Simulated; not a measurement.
# SnCs2Cl6Na, r2SCAN: a self-consistent calculation at fixed positions

Program: an electronic-structure code (development build), plane waves with its own PAW datasets. The cell is a known structure type with other elements put in, then strained and with its atoms displaced. It was generated, and needn't be a real material.

## Input

Lengths are in Å, energies in eV and positions fractional. Keys for the starting density, mixing and convergence are left out.

```yaml
crystal:
  lattice:
    - [0.007722, 5.359598, 5.355682]
    - [5.34821, 0.011461, 5.351944]
    - [5.357055, 5.364705, 0.002616]
  atoms:
    - { symbol: Sn, position: [0.508708, 0.529299, 0.503587] }
    - { symbol: Cs, position: [0.247377, 0.290359, 0.231277] }
    - { symbol: Cs, position: [0.717033, 0.752391, 0.782001] }
    - { symbol: Cl, position: [0.769419, 0.241467, 0.274629] }
    - { symbol: Cl, position: [0.283015, 0.722808, 0.245185] }
    - { symbol: Cl, position: [0.254114, 0.736527, 0.74311] }
    - { symbol: Cl, position: [0.779547, 0.275257, 0.732114] }
    - { symbol: Cl, position: [0.248984, 0.283917, 0.722589] }
    - { symbol: Cl, position: [0.727523, 0.741539, 0.258707] }
    - { symbol: Na, position: [0.990172, 0.001647, 0.027052] }
kpoints:
  mp_grid: { grid: [3, 3, 3], shift: [0.5, 0.0, 0.0] }
magnetization:
  spin_polarized: false
scf:
  occupations: { method: gaussian, width: 0.1238 }
  lower_state_search: "off"
hamiltonian:
  pseudopotentials: { kind: paw }
  xc: r2scan
basis:
  ecutwfc: 500
```

## Result

- Free energy: -25417.7390 eV per cell, -2541.7739 eV per atom (its zero depends on the PAW datasets)
- Energy extrapolated to zero smearing: -25417.7241 eV per cell
- Valence electrons: 83
- k-points at the start of the run: 14
- Spin: not polarised

Electrons near each atom are the smooth valence density's integral over a sphere (radii in Å: Sn 1.40, Cs 1.40, Cl 1.28, Na 1.40). The spheres may overlap, only waves up to 11 Å⁻¹ are summed, and the values aren't ionic charges.

| Atom | Electrons |
|---|---|
| Sn 1 | 12.17 |
| Cs 2 | 6.68 |
| Cs 3 | 6.68 |
| Cl 4 | 6.22 |
| Cl 5 | 6.24 |
| Cl 6 | 6.27 |
| Cl 7 | 6.21 |
| Cl 8 | 6.20 |
| Cl 9 | 6.31 |
| Na 10 | 8.27 |

Long-wave Fourier components of the smooth valence density, as its integral over the cell times exp(-iG·r), in electrons:

| h k l | d, Å | Re | Im |
|---|---|---|---|
| 1 1 1 | 6.189 | -4.30 | 1.71 |
| 0 0 1 | 6.185 | -4.80 | -1.20 |
| 1 0 0 | 6.177 | -5.31 | 0.91 |
| 0 1 0 | 6.171 | -8.87 | 2.14 |
| 1 0 1 | 5.356 | 18.1 | -1.10 |
| 1 1 0 | 5.353 | 18.3 | -4.12 |
| 0 1 1 | 5.349 | 18.2 | -1.10 |
| 1 1 2 | 3.791 | 15.7 | -3.15 |
| 2 1 1 | 3.788 | 15.9 | -2.46 |
| 0 1 -1 | 3.784 | 16.0 | 1.83 |
| 1 0 -1 | 3.784 | 15.4 | 0.25 |
| 1 2 1 | 3.783 | 14.8 | -7.55 |
| 1 -1 0 | 3.779 | 16.0 | 8.43 |
| 2 1 2 | 3.233 | -4.47 | 1.79 |

This state isn't known to be the ground state.
